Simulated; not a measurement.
# Ba15O16, r2SCAN: a self-consistent calculation at fixed positions

Program: an electronic-structure code (development build), plane waves with its own PAW datasets. The cell is a crystal's, with a point defect. It was generated, and needn't be a real material.

## Input

Lengths are in Å, energies in eV and positions fractional. Keys for the starting density, mixing and convergence are left out.

```yaml
crystal:
  lattice:
    - [-5.5505004, 5.5505004, 5.5505004]
    - [5.5505004, -5.5505004, 5.5505004]
    - [5.5505004, 5.5505004, -5.5505004]
  atoms:
    - { symbol: Ba, position: [0.0, 0.25, 0.75] }
    - { symbol: Ba, position: [0.0, 0.5, 0.5] }
    - { symbol: Ba, position: [0.0, 0.75, 0.25] }
    - { symbol: Ba, position: [0.25, 0.0, 0.75] }
    - { symbol: Ba, position: [0.25, 0.25, 0.5] }
    - { symbol: Ba, position: [0.25, 0.5, 0.25] }
    - { symbol: Ba, position: [0.25, 0.75, 0.0] }
    - { symbol: Ba, position: [0.5, 0.0, 0.5] }
    - { symbol: Ba, position: [0.5, 0.25, 0.25] }
    - { symbol: Ba, position: [0.5, 0.5, 0.0] }
    - { symbol: Ba, position: [0.5, 0.75, 0.75] }
    - { symbol: Ba, position: [0.75, 0.0, 0.25] }
    - { symbol: Ba, position: [0.75, 0.25, 0.0] }
    - { symbol: Ba, position: [0.75, 0.5, 0.75] }
    - { symbol: Ba, position: [0.75, 0.75, 0.5] }
    - { symbol: O, position: [0.5, 0.5, 0.5] }
    - { symbol: O, position: [0.5, 0.75, 0.25] }
    - { symbol: O, position: [0.5, 0.0, 0.0] }
    - { symbol: O, position: [0.5, 0.25, 0.75] }
    - { symbol: O, position: [0.75, 0.5, 0.25] }
    - { symbol: O, position: [0.75, 0.75, 0.0], spin: 0.3333 }
    - { symbol: O, position: [0.75, 0.0, 0.75], spin: 0.3333 }
    - { symbol: O, position: [0.75, 0.25, 0.5] }
    - { symbol: O, position: [0.0, 0.5, 0.0] }
    - { symbol: O, position: [0.0, 0.75, 0.75], spin: 0.3333 }
    - { symbol: O, position: [0.0, 0.0, 0.5] }
    - { symbol: O, position: [0.0, 0.25, 0.25], spin: 0.3333 }
    - { symbol: O, position: [0.25, 0.5, 0.75] }
    - { symbol: O, position: [0.25, 0.75, 0.5] }
    - { symbol: O, position: [0.25, 0.0, 0.25], spin: 0.3333 }
    - { symbol: O, position: [0.25, 0.25, 0.0], spin: 0.3333 }
kpoints:
  mp_grid: { grid: [3, 3, 3], shift: [0.0, 0.0, 0.0] }
magnetization:
  spin_polarized: true
scf:
  occupations: { method: fermi_dirac }
hamiltonian:
  pseudopotentials: { kind: paw }
  xc: r2scan
basis:
  ecutwfc: 500
```

## Result

- Free energy: -98602.8522 eV per cell, -3180.7372 eV per atom (its zero depends on the PAW datasets)
- Energy extrapolated to zero smearing: -98602.6933 eV per cell
- Valence electrons: 246
- k-points at the start of the run: 4
- Spin: collinear

Electrons near each atom are the smooth valence density's integral over a sphere (radii in Å: Ba 1.40, O 0.95). The spheres may overlap, only waves up to 11 Å⁻¹ are summed, and the values aren't ionic charges. The spin moments are the program's own, from other spheres that don't overlap.

| Atom | Electrons | Spin moment, μB |
|---|---|---|
| Ba 1 | 7.40 | 0.00 |
| Ba 2 | 7.40 | 0.01 |
| Ba 3 | 7.40 | 0.00 |
| Ba 4 | 7.40 | 0.00 |
| Ba 5 | 7.40 | 0.00 |
| Ba 6 | 7.40 | 0.00 |
| Ba 7 | 7.40 | 0.00 |
| Ba 8 | 7.40 | 0.01 |
| Ba 9 | 7.40 | 0.00 |
| Ba 10 | 7.40 | 0.01 |
| Ba 11 | 7.40 | 0.00 |
| Ba 12 | 7.40 | 0.00 |
| Ba 13 | 7.40 | 0.00 |
| Ba 14 | 7.40 | 0.00 |
| Ba 15 | 7.40 | 0.00 |
| O 16 | 5.61 | 0.00 |
| O 17 | 5.61 | 0.01 |
| O 18 | 5.61 | 0.00 |
| O 19 | 5.61 | 0.01 |
| O 20 | 5.61 | 0.01 |
| O 21 | 5.54 | 0.30 |
| O 22 | 5.54 | 0.30 |
| O 23 | 5.61 | 0.01 |
| O 24 | 5.61 | 0.00 |
| O 25 | 5.54 | 0.30 |
| O 26 | 5.61 | 0.00 |
| O 27 | 5.54 | 0.30 |
| O 28 | 5.61 | 0.01 |
| O 29 | 5.61 | 0.01 |
| O 30 | 5.54 | 0.30 |
| O 31 | 5.54 | 0.30 |

Long-wave Fourier components of the smooth valence density, as its integral over the cell times exp(-iG·r), in electrons:

| h k l | d, Å | Re | Im |
|---|---|---|---|
| 0 0 1 | 7.850 | -8.16 | 0.00 |
| 0 1 0 | 7.850 | -8.16 | 0.00 |
| 0 1 -1 | 7.850 | -8.16 | 0.00 |
| 1 0 0 | 7.850 | -8.16 | 0.00 |
| 1 0 -1 | 7.850 | -8.16 | 0.00 |
| 1 -1 0 | 7.850 | -8.16 | 0.00 |
| 1 1 -1 | 5.551 | -6.94 | 0.00 |
| 1 -1 1 | 5.551 | -6.94 | 0.00 |
| 1 -1 -1 | 5.551 | -6.94 | 0.00 |
| 0 1 1 | 4.532 | -5.76 | 0.00 |
| 0 1 -2 | 4.532 | -5.76 | 0.00 |
| 0 2 -1 | 4.532 | -5.76 | 0.00 |
| 1 0 1 | 4.532 | -5.76 | 0.00 |
| 1 0 -2 | 4.532 | -5.76 | 0.00 |

This state isn't known to be the ground state.
